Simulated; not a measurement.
# Bi4Pd2O8, r2SCAN: a self-consistent calculation at fixed positions

Program: an electronic-structure code (development build), plane waves with its own PAW datasets. The cell is disordered. It was generated, and needn't be a real material.

## Input

Lengths are in Å, energies in eV and positions fractional. Keys for the starting density, mixing and convergence are left out.

```yaml
crystal:
  lattice:
    - [6.417605, -0.759271, -0.415524]
    - [-0.164841, 5.749192, -0.041678]
    - [-0.201444, 0.167572, 6.690316]
  atoms:
    - { symbol: Bi, position: [0.053564, 0.465289, 0.722155] }
    - { symbol: Bi, position: [0.798911, 0.310285, 0.299035] }
    - { symbol: Bi, position: [0.597378, 0.44932, 0.858423] }
    - { symbol: Bi, position: [0.018314, 0.850458, 0.37899] }
    - { symbol: Pd, position: [0.81702, 0.963774, 0.950802] }
    - { symbol: Pd, position: [0.323087, 0.759905, 0.063163] }
    - { symbol: O, position: [0.476711, 0.845051, 0.733274] }
    - { symbol: O, position: [0.418602, 0.191959, 0.132072] }
    - { symbol: O, position: [0.265001, 0.219408, 0.520809] }
    - { symbol: O, position: [0.489226, 0.468788, 0.432821] }
    - { symbol: O, position: [0.414435, 0.79568, 0.438001] }
    - { symbol: O, position: [0.123327, 0.029139, 0.738059] }
    - { symbol: O, position: [0.557576, 0.139323, 0.573705] }
    - { symbol: O, position: [0.191085, 0.472029, 0.325488] }
kpoints:
  mp_grid: { grid: [3, 3, 3], shift: [0.5, 0.0, 0.5] }
magnetization:
  spin_polarized: false
scf:
  occupations: { method: fermi_dirac }
  lower_state_search: "off"
hamiltonian:
  pseudopotentials: { kind: paw }
  xc: r2scan
basis:
  ecutwfc: 500
```

## Result

- Free energy: -68132.4567 eV per cell, -4866.6041 eV per atom (its zero depends on the PAW datasets)
- Energy extrapolated to zero smearing: -68132.2901 eV per cell
- Valence electrons: 144
- k-points at the start of the run: 14
- Spin: not polarised

Electrons near each atom are the smooth valence density's integral over a sphere (radii in Å: Bi 1.40, Pd 1.40, O 0.95). The spheres may overlap, only waves up to 11 Å⁻¹ are summed, and the values aren't ionic charges.

| Atom | Electrons |
|---|---|
| Bi 1 | 12.59 |
| Bi 2 | 12.64 |
| Bi 3 | 12.56 |
| Bi 4 | 12.56 |
| Pd 5 | 16.95 |
| Pd 6 | 16.84 |
| O 7 | 5.30 |
| O 8 | 5.34 |
| O 9 | 5.28 |
| O 10 | 5.27 |
| O 11 | 5.25 |
| O 12 | 5.35 |
| O 13 | 5.28 |
| O 14 | 5.37 |

Long-wave Fourier components of the smooth valence density, as its integral over the cell times exp(-iG·r), in electrons:

| h k l | d, Å | Re | Im |
|---|---|---|---|
| 0 0 1 | 6.664 | 2.59 | 0.98 |
| 1 0 0 | 6.378 | -3.38 | -5.81 |
| 0 1 0 | 5.691 | 1.67 | 3.30 |
| 1 0 -1 | 4.844 | -2.15 | 11.4 |
| 1 -1 0 | 4.587 | -10.6 | 3.84 |
| 1 0 1 | 4.403 | -10.8 | 8.80 |
| 0 1 1 | 4.338 | 10.6 | 12.8 |
| 0 1 -1 | 4.318 | 6.69 | 13.2 |
| 1 1 0 | 3.972 | 22.4 | 5.61 |
| 1 -1 -1 | 3.913 | 4.68 | 2.19 |
| 1 -1 1 | 3.657 | -4.40 | 19.2 |
| 1 1 -1 | 3.499 | 7.81 | 16.3 |
| 0 0 2 | 3.332 | 3.69 | 16.7 |
| 1 1 1 | 3.330 | 16.8 | -11.9 |

This state isn't known to be the ground state.
